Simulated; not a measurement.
# Ga3LaPd2, PBEsol: a self-consistent calculation at fixed positions

Program: an electronic-structure code (development build), plane waves with its own PAW datasets. The cell is strained, with displaced atoms. It was generated, and needn't be a real material.

## Input

Lengths are in Å, energies in eV and positions fractional. Keys for the starting density, mixing and convergence are left out.

```yaml
crystal:
  lattice:
    - [5.473102, 0.008068, -0.022647]
    - [-2.729564, 4.739623, 0.021293]
    - [-0.017788, 0.009042, 4.321678]
  atoms:
    - { symbol: Ga, position: [0.46702, 0.995625, 0.48766] }
    - { symbol: Ga, position: [0.495857, 0.493716, 0.511044] }
    - { symbol: Ga, position: [0.006478, 0.514519, 0.507117] }
    - { symbol: La, position: [0.009713, 0.038665, 0.010925] }
    - { symbol: Pd, position: [0.306801, 0.648718, 0.000661] }
    - { symbol: Pd, position: [0.671759, 0.338044, 0.002364] }
kpoints:
  mp_grid: { grid: [4, 4, 4], shift: [0.5, 0.5, 0.5] }
magnetization:
  spin_polarized: false
scf:
  occupations: { method: methfessel_paxton, width: 0.0817 }
  lower_state_search: "off"
hamiltonian:
  pseudopotentials: { kind: paw }
  xc: pbesol
basis:
  ecutwfc: 420
```

## Result

- Free energy: -31208.7254 eV per cell, -5201.4542 eV per atom (its zero depends on the PAW datasets)
- Energy extrapolated to zero smearing: -31208.7250 eV per cell
- Valence electrons: 86
- k-points at the start of the run: 32
- Spin: not polarised

Electrons near each atom are the smooth valence density's integral over a sphere (radii in Å: Ga 1.40, La 1.40, Pd 1.40). The spheres may overlap, only waves up to 11 Å⁻¹ are summed, and the values aren't ionic charges.

| Atom | Electrons |
|---|---|
| Ga 1 | 12.14 |
| Ga 2 | 12.13 |
| Ga 3 | 12.21 |
| La 4 | 8.20 |
| Pd 5 | 17.44 |
| Pd 6 | 17.41 |

Long-wave Fourier components of the smooth valence density, as its integral over the cell times exp(-iG·r), in electrons:

| h k l | d, Å | Re | Im |
|---|---|---|---|
| 1 0 0 | 4.747 | -16.1 | -4.28 |
| 0 1 0 | 4.744 | -20.9 | -1.54 |
| 1 -1 0 | 4.735 | -19.6 | -1.81 |
| 0 0 1 | 4.322 | 3.43 | -0.33 |
| 1 -1 -1 | 3.207 | 0.88 | 1.99 |
| 1 0 -1 | 3.204 | 3.51 | 1.33 |
| 0 1 1 | 3.201 | -0.28 | -4.36 |
| 0 1 -1 | 3.188 | 0.07 | -0.42 |
| 1 0 1 | 3.188 | 3.45 | 1.89 |
| 1 -1 1 | 3.177 | 0.53 | 3.51 |
| 1 1 0 | 2.742 | 15.9 | 1.02 |
| 2 -1 0 | 2.736 | 15.2 | 5.45 |
| 1 -2 0 | 2.735 | 15.8 | 1.37 |
| 2 0 0 | 2.373 | 13.0 | 0.96 |

This state isn't known to be the ground state.
